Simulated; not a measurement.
# Tl4S4, PBE: a self-consistent calculation at fixed positions

Program: an electronic-structure code (development build), plane waves with its own PAW datasets. The cell is strained, with displaced atoms. It was generated, and needn't be a real material.

## Input

Lengths are in Å, energies in eV and positions fractional. Keys for the starting density, mixing and convergence are left out.

```yaml
crystal:
  lattice:
    - [-4.155342, 3.740652, 3.260678]
    - [4.15992, -3.748711, 3.275148]
    - [4.070847, 3.664216, -3.269906]
  atoms:
    - { symbol: Tl, position: [0.707418, 0.251577, 0.463403] }
    - { symbol: Tl, position: [0.227546, 0.76483, 0.490326] }
    - { symbol: Tl, position: [0.222061, 0.225806, 0.99567] }
    - { symbol: Tl, position: [0.721826, 0.721293, 0.019542] }
    - { symbol: S, position: [0.650931, 0.127755, 0.809818] }
    - { symbol: S, position: [0.181321, 0.267545, 0.494689] }
    - { symbol: S, position: [0.361097, 0.854344, 0.189209] }
    - { symbol: S, position: [0.867921, 0.732484, 0.498555] }
kpoints:
  mp_grid: { grid: [4, 4, 4], shift: [0.0, 0.5, 0.5] }
magnetization:
  spin_polarized: false
scf:
  occupations: { method: fermi_dirac }
  lower_state_search: "off"
hamiltonian:
  pseudopotentials: { kind: paw }
  xc: pbe
basis:
  ecutwfc: 420
```

## Result

- Free energy: -49383.4878 eV per cell, -6172.9360 eV per atom (its zero depends on the PAW datasets)
- Energy extrapolated to zero smearing: -49383.4834 eV per cell
- Valence electrons: 76
- k-points at the start of the run: 32
- Spin: not polarised

Electrons near each atom are the smooth valence density's integral over a sphere (radii in Å: Tl 1.40, S 1.32). The spheres may overlap, only waves up to 11 Å⁻¹ are summed, and the values aren't ionic charges.

| Atom | Electrons |
|---|---|
| Tl 1 | 11.48 |
| Tl 2 | 11.62 |
| Tl 3 | 11.18 |
| Tl 4 | 11.20 |
| S 5 | 5.38 |
| S 6 | 5.11 |
| S 7 | 5.55 |
| S 8 | 5.36 |

Long-wave Fourier components of the smooth valence density, as its integral over the cell times exp(-iG·r), in electrons:

| h k l | d, Å | Re | Im |
|---|---|---|---|
| 1 -1 0 | 5.564 | -1.41 | -5.25 |
| 0 0 1 | 5.446 | -5.66 | -4.13 |
| 0 1 0 | 5.121 | 5.51 | 0.12 |
| 1 0 -1 | 5.115 | -2.17 | 0.43 |
| 0 1 -1 | 4.906 | -3.88 | -0.71 |
| 1 0 0 | 4.894 | -1.86 | -0.84 |
| 1 -1 -1 | 4.115 | 27.2 | 4.24 |
| 1 -1 1 | 3.702 | 23.7 | 6.68 |
| 1 1 -1 | 3.268 | -17.4 | -6.62 |
| 1 -2 0 | 3.177 | -8.91 | 1.29 |
| 2 -1 -1 | 3.170 | -9.30 | 2.09 |
| 1 0 -2 | 3.129 | 8.00 | -1.55 |
| 0 1 1 | 3.129 | 5.03 | 0.26 |
| 1 -2 1 | 3.022 | 3.88 | -0.99 |

This state isn't known to be the ground state.
